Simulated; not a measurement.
# Th8H16, a composed functional: a self-consistent calculation at fixed positions

Program: an electronic-structure code (development build), plane waves with its own PAW datasets. The cell is disordered. It was generated, and needn't be a real material.

## Input

Lengths are in Å, energies in eV and positions fractional. Keys for the starting density, mixing and convergence are left out.

```yaml
crystal:
  lattice:
    - [7.497316, 0.049876, -0.870635]
    - [0.618652, 6.846229, -0.417615]
    - [-0.264525, -0.612341, 6.878887]
  atoms:
    - { symbol: Th, position: [0.610157, 0.591116, 0.738495] }
    - { symbol: Th, position: [0.151678, 0.751063, 0.578831] }
    - { symbol: Th, position: [0.965831, 0.379678, 0.204026] }
    - { symbol: Th, position: [0.441411, 0.566619, 0.24332] }
    - { symbol: Th, position: [0.376852, 0.067977, 0.373123] }
    - { symbol: Th, position: [0.644113, 0.067555, 0.97143] }
    - { symbol: Th, position: [0.839861, 0.153527, 0.574452] }
    - { symbol: Th, position: [0.245431, 0.328416, 0.802141] }
    - { symbol: H, position: [0.692878, 0.542863, 0.072762] }
    - { symbol: H, position: [0.892683, 0.437908, 0.870344] }
    - { symbol: H, position: [0.121962, 0.570272, 0.03884] }
    - { symbol: H, position: [0.942251, 0.580016, 0.795459] }
    - { symbol: H, position: [0.87155, 0.611128, 0.523082] }
    - { symbol: H, position: [0.652867, 0.879088, 0.596004] }
    - { symbol: H, position: [0.671848, 0.733154, 0.458309] }
    - { symbol: H, position: [0.334859, 0.078683, 0.007961] }
    - { symbol: H, position: [0.393404, 0.238242, 0.106209] }
    - { symbol: H, position: [0.179536, 0.010391, 0.984218] }
    - { symbol: H, position: [0.109255, 0.230772, 0.477611] }
    - { symbol: H, position: [0.942324, 0.913282, 0.322956] }
    - { symbol: H, position: [0.043383, 0.718234, 0.875975] }
    - { symbol: H, position: [0.399121, 0.862686, 0.808813] }
    - { symbol: H, position: [0.744654, 0.548441, 0.391873] }
    - { symbol: H, position: [0.537952, 0.259884, 0.643966] }
kpoints:
  mp_grid: { grid: [3, 3, 3], shift: [0.0, 0.5, 0.5] }
magnetization:
  spin_polarized: false
scf:
  occupations: { method: cold, width: 0.0537 }
  lower_state_search: "off"
hamiltonian:
  pseudopotentials: { kind: paw }
  xc: { exchange: { b88: 0.76, slater: 0.24 }, correlation: pbe }
basis:
  ecutwfc: 420
```

## Result

- Free energy: -105527.0581 eV per cell, -4396.9608 eV per atom (its zero depends on the PAW datasets)
- Energy extrapolated to zero smearing: -105527.0579 eV per cell
- Valence electrons: 112
- k-points at the start of the run: 14
- Spin: not polarised

Electrons near each atom are the smooth valence density's integral over a sphere (radii in Å: Th 1.40, H 0.66). The spheres may overlap, only waves up to 11 Å⁻¹ are summed, and the values aren't ionic charges.

| Atom | Electrons |
|---|---|
| Th 1 | 8.62 |
| Th 2 | 8.60 |
| Th 3 | 8.57 |
| Th 4 | 8.60 |
| Th 5 | 8.58 |
| Th 6 | 8.56 |
| Th 7 | 8.61 |
| Th 8 | 8.64 |
| H 9 | 0.64 |
| H 10 | 0.64 |
| H 11 | 0.63 |
| H 12 | 0.57 |
| H 13 | 0.61 |
| H 14 | 0.61 |
| H 15 | 0.61 |
| H 16 | 0.63 |
| H 17 | 0.68 |
| H 18 | 0.53 |
| H 19 | 0.68 |
| H 20 | 0.58 |
| H 21 | 0.56 |
| H 22 | 0.62 |
| H 23 | 0.63 |
| H 24 | 0.65 |

Long-wave Fourier components of the smooth valence density, as its integral over the cell times exp(-iG·r), in electrons:

| h k l | d, Å | Re | Im |
|---|---|---|---|
| 1 0 0 | 7.434 | -7.38 | -2.61 |
| 0 1 0 | 6.784 | -6.61 | -9.87 |
| 0 0 1 | 6.763 | -7.60 | 5.02 |
| 1 0 -1 | 5.393 | -2.36 | 1.87 |
| 1 1 0 | 5.228 | -0.86 | -2.78 |
| 0 1 -1 | 5.160 | -1.72 | -7.34 |
| 1 -1 0 | 4.820 | -5.04 | 5.86 |
| 1 0 1 | 4.686 | -8.53 | 3.90 |
| 1 1 -1 | 4.620 | -3.54 | 2.30 |
| 0 1 1 | 4.489 | -6.94 | -5.47 |
| 1 -1 1 | 3.939 | -0.11 | 9.28 |
| 1 -1 -1 | 3.911 | -0.07 | -1.16 |
| 1 1 1 | 3.778 | -13.9 | 5.13 |
| 2 0 0 | 3.717 | -0.24 | 0.03 |

This state isn't known to be the ground state.
